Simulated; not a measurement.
# Sb2S2Nb2, a composed functional: a self-consistent calculation at fixed positions

Program: an electronic-structure code (development build), plane waves with its own PAW datasets. The cell is a known structure type with other elements put in, at an estimated volume. It was generated, and needn't be a real material.

## Input

Lengths are in Å, energies in eV and positions fractional. Keys for the starting density, mixing and convergence are left out.

```yaml
crystal:
  lattice:
    - [3.870912, 0.0, 0.0]
    - [0.0, 3.870912, 0.0]
    - [0.0, 0.0, 8.102215]
  atoms:
    - { symbol: Sb, position: [0.0, 0.0, 0.0] }
    - { symbol: Sb, position: [0.5, 0.5, 0.0] }
    - { symbol: S, position: [0.5, 0.0, 0.65] }
    - { symbol: S, position: [0.0, 0.5, 0.35] }
    - { symbol: Nb, position: [0.5, 0.0, 0.265], spin: 1.0 }
    - { symbol: Nb, position: [0.0, 0.5, 0.735], spin: 1.0 }
kpoints:
  mp_grid: { grid: [5, 5, 3], shift: [0, 0, 0] }
magnetization:
  spin_polarized: true
scf:
  occupations: { method: fermi_dirac }
hamiltonian:
  pseudopotentials: { kind: paw }
  xc:
    exchange: pbe
    correlation: pbe
    exx: { coeff: 0.236, omega: 0.308 }
basis:
  ecutwfc: 420
```

## Result

- Free energy: -23889.8017 eV per cell, -3981.6336 eV per atom (its zero depends on the PAW datasets)
- Energy extrapolated to zero smearing: -23889.7644 eV per cell
- Valence electrons: 68
- k-points at the start of the run: 12
- Spin: collinear
- Total spin moment of the cell: about 2.4 μB

Electrons near each atom are the smooth valence density's integral over a sphere (radii in Å: Sb 1.40, S 1.32, Nb 1.40). The spheres may overlap, only waves up to 11 Å⁻¹ are summed, and the values aren't ionic charges. The spin moments are the program's own, from other spheres that don't overlap.

| Atom | Electrons | Spin moment, μB |
|---|---|---|
| Sb 1 | 13.52 | -0.04 |
| Sb 2 | 13.52 | -0.04 |
| S 3 | 5.26 | -0.04 |
| S 4 | 5.26 | -0.04 |
| Nb 5 | 11.11 | 1.00 |
| Nb 6 | 11.11 | 1.00 |

Long-wave Fourier components of the smooth valence density, as its integral over the cell times exp(-iG·r), in electrons:

| h k l | d, Å | Re | Im |
|---|---|---|---|
| 0 0 1 | 8.102 | 18.9 | 0.00 |
| 0 0 2 | 4.051 | 2.12 | 0.00 |
| 0 1 1 | 3.493 | 0.00 | -10.3 |
| 0 1 -1 | 3.493 | 0.00 | 10.3 |
| 1 0 1 | 3.493 | 0.00 | 10.3 |
| 1 0 -1 | 3.493 | 0.00 | -10.3 |
| 0 1 2 | 2.799 | 0.00 | -2.34 |
| 0 1 -2 | 2.799 | 0.00 | 2.34 |
| 1 0 2 | 2.799 | 0.00 | 2.34 |
| 1 0 -2 | 2.799 | 0.00 | -2.34 |
| 1 1 0 | 2.737 | 0.03 | 0.00 |
| 1 -1 0 | 2.737 | 0.03 | 0.00 |
| 0 0 3 | 2.701 | 23.0 | 0.00 |
| 1 1 1 | 2.593 | 18.9 | 0.00 |

This state isn't known to be the ground state.
